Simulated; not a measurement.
# Ru3Zr, ωPBEh: a self-consistent calculation at fixed positions

Program: an electronic-structure code (development build), plane waves with its own PAW datasets. The cell is a known structure type with other elements put in, then strained and with its atoms displaced. It was generated, and needn't be a real material.

## Input

Lengths are in Å, energies in eV and positions fractional. Keys for the starting density, mixing and convergence are left out.

```yaml
crystal:
  lattice:
    - [3.862029, -0.001005, -0.001002]
    - [-0.001005, 3.842262, 0.005686]
    - [-0.001002, 0.005686, 3.847923]
  atoms:
    - { symbol: Ru, position: [0.985324, 0.482338, 0.499995], spin: -1.4 }
    - { symbol: Ru, position: [0.510297, 0.005847, 0.50733], spin: -1.4 }
    - { symbol: Ru, position: [0.494024, 0.476309, 0.996938], spin: 1.4 }
    - { symbol: Zr, position: [0.006346, 0.993615, 0.987138] }
  symmetry: { detect: false, time_reversal: true }
kpoints:
  mp_grid: { grid: [3, 3, 3], shift: [0, 0, 0] }
magnetization:
  spin_polarized: true
scf:
  occupations: { method: fermi_dirac }
hamiltonian:
  pseudopotentials: { kind: paw }
  xc: wpbeh
basis:
  ecutwfc: 420
```

## Result

The hybrid ran on the mesh above. Its free energy and density were then corrected to a 5×5×5 mesh, by adding the change that a PBE run showed between the two meshes.

- Free energy: -21820.2289 eV per cell, -5455.0572 eV per atom (its zero depends on the PAW datasets)
- Valence electrons: 60
- k-points at the start of the run: 14
- Spin: collinear
- Total spin moment of the cell: about -0.1 μB

Electrons near each atom are the smooth valence density's integral over a sphere (radii in Å: Ru 1.40, Zr 1.40). The spheres may overlap, only waves up to 11 Å⁻¹ are summed, and the values aren't ionic charges. The spin moments are the program's own, from other spheres that don't overlap.

| Atom | Electrons | Spin moment, μB |
|---|---|---|
| Ru 1 | 15.51 | 0.07 |
| Ru 2 | 15.52 | -0.12 |
| Ru 3 | 15.51 | -0.06 |
| Zr 4 | 10.52 | 0.01 |

Long-wave Fourier components of the smooth valence density, as its integral over the cell times exp(-iG·r), in electrons:

| h k l | d, Å | Re | Im |
|---|---|---|---|
| 1 0 0 | 3.862 | -4.07 | 1.08 |
| 0 0 1 | 3.848 | -4.05 | 1.39 |
| 0 1 0 | 3.842 | -3.85 | -3.15 |
| 1 0 -1 | 2.727 | -3.56 | -1.78 |
| 1 0 1 | 2.725 | -3.57 | -2.08 |
| 1 -1 0 | 2.725 | -3.63 | -0.99 |
| 1 1 0 | 2.723 | -3.48 | 0.75 |
| 0 1 1 | 2.723 | -3.49 | 0.87 |
| 0 1 -1 | 2.715 | -3.54 | -0.47 |
| 1 -1 -1 | 2.226 | 24.1 | -1.50 |
| 1 1 1 | 2.225 | 23.8 | 2.07 |
| 1 -1 1 | 2.221 | 24.0 | -1.26 |
| 1 1 -1 | 2.221 | 23.9 | 1.82 |
| 2 0 0 | 1.931 | 18.9 | 0.49 |

This state isn't known to be the ground state.
